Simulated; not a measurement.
# As2Al2Si8, a composed functional: a self-consistent calculation at fixed positions

Program: an electronic-structure code (development build), plane waves with its own PAW datasets. The cell is a known structure type with other elements put in, then strained and with its atoms displaced. It was generated, and needn't be a real material.

## Input

Lengths are in Å, energies in eV and positions fractional. Keys for the starting density, mixing and convergence are left out.

```yaml
crystal:
  lattice:
    - [-0.074127, 5.664451, -0.034316]
    - [5.672658, -0.074127, 0.064829]
    - [2.728397, 2.832674, -6.055452]
  atoms:
    - { symbol: As, position: [0.368741, 0.132675, 0.779496] }
    - { symbol: As, position: [0.643395, 0.889776, 0.2562] }
    - { symbol: Al, position: [0.881442, 0.621603, 0.749685] }
    - { symbol: Al, position: [0.148589, 0.385444, 0.218664] }
    - { symbol: Si, position: [0.60797, 0.316235, 0.935912] }
    - { symbol: Si, position: [0.787105, 0.445792, 0.403957] }
    - { symbol: Si, position: [0.929064, 0.768153, 0.938316] }
    - { symbol: Si, position: [0.277421, 0.159371, 0.41306] }
    - { symbol: Si, position: [0.371365, 0.684315, 0.075327] }
    - { symbol: Si, position: [0.209371, 0.566295, 0.5812] }
    - { symbol: Si, position: [0.053413, 0.22932, 0.077635] }
    - { symbol: Si, position: [0.719352, 0.859046, 0.586888] }
kpoints:
  mp_grid: { grid: [4, 4, 3], shift: [0.0, 0.5, 0.5] }
magnetization:
  spin_polarized: false
scf:
  occupations: { method: gaussian, width: 0.0164 }
  lower_state_search: "off"
hamiltonian:
  pseudopotentials: { kind: paw }
  xc: { exchange: rpbe, correlation: lyp }
basis:
  ecutwfc: 420
```

## Result

- Free energy: -15893.8346 eV per cell, -1324.4862 eV per atom (its zero depends on the PAW datasets)
- Energy extrapolated to zero smearing: -15893.8336 eV per cell
- Valence electrons: 68
- k-points at the start of the run: 24
- Spin: not polarised

Electrons near each atom are the smooth valence density's integral over a sphere (radii in Å: As 1.40, Al 1.40, Si 1.40). The spheres may overlap, only waves up to 11 Å⁻¹ are summed, and the values aren't ionic charges.

| Atom | Electrons |
|---|---|
| As 1 | 14.20 |
| As 2 | 14.21 |
| Al 3 | 4.15 |
| Al 4 | 4.41 |
| Si 5 | 3.57 |
| Si 6 | 3.34 |
| Si 7 | 3.49 |
| Si 8 | 3.41 |
| Si 9 | 3.62 |
| Si 10 | 3.46 |
| Si 11 | 3.74 |
| Si 12 | 3.44 |

Long-wave Fourier components of the smooth valence density, as its integral over the cell times exp(-iG·r), in electrons:

| h k l | d, Å | Re | Im |
|---|---|---|---|
| 0 0 1 | 6.069 | 2.98 | -0.87 |
| 0 1 0 | 5.183 | 12.4 | -1.24 |
| 1 0 1 | 5.155 | 13.7 | -2.81 |
| 1 0 0 | 5.109 | -12.8 | 0.37 |
| 0 1 1 | 5.093 | 12.7 | -3.29 |
| 1 -1 0 | 4.060 | 2.43 | 0.15 |
| 1 1 1 | 3.956 | 0.30 | -0.25 |
| 1 -1 1 | 3.414 | 23.8 | -1.84 |
| 1 -1 -1 | 3.336 | -22.6 | -2.92 |
| 0 1 -1 | 3.330 | -10.6 | -0.95 |
| 1 1 0 | 3.326 | -23.3 | 2.76 |
| 1 0 2 | 3.311 | 12.2 | -4.59 |
| 1 1 2 | 3.302 | 22.7 | -6.53 |
| 1 0 -1 | 3.274 | -14.1 | -1.28 |

This state isn't known to be the ground state.
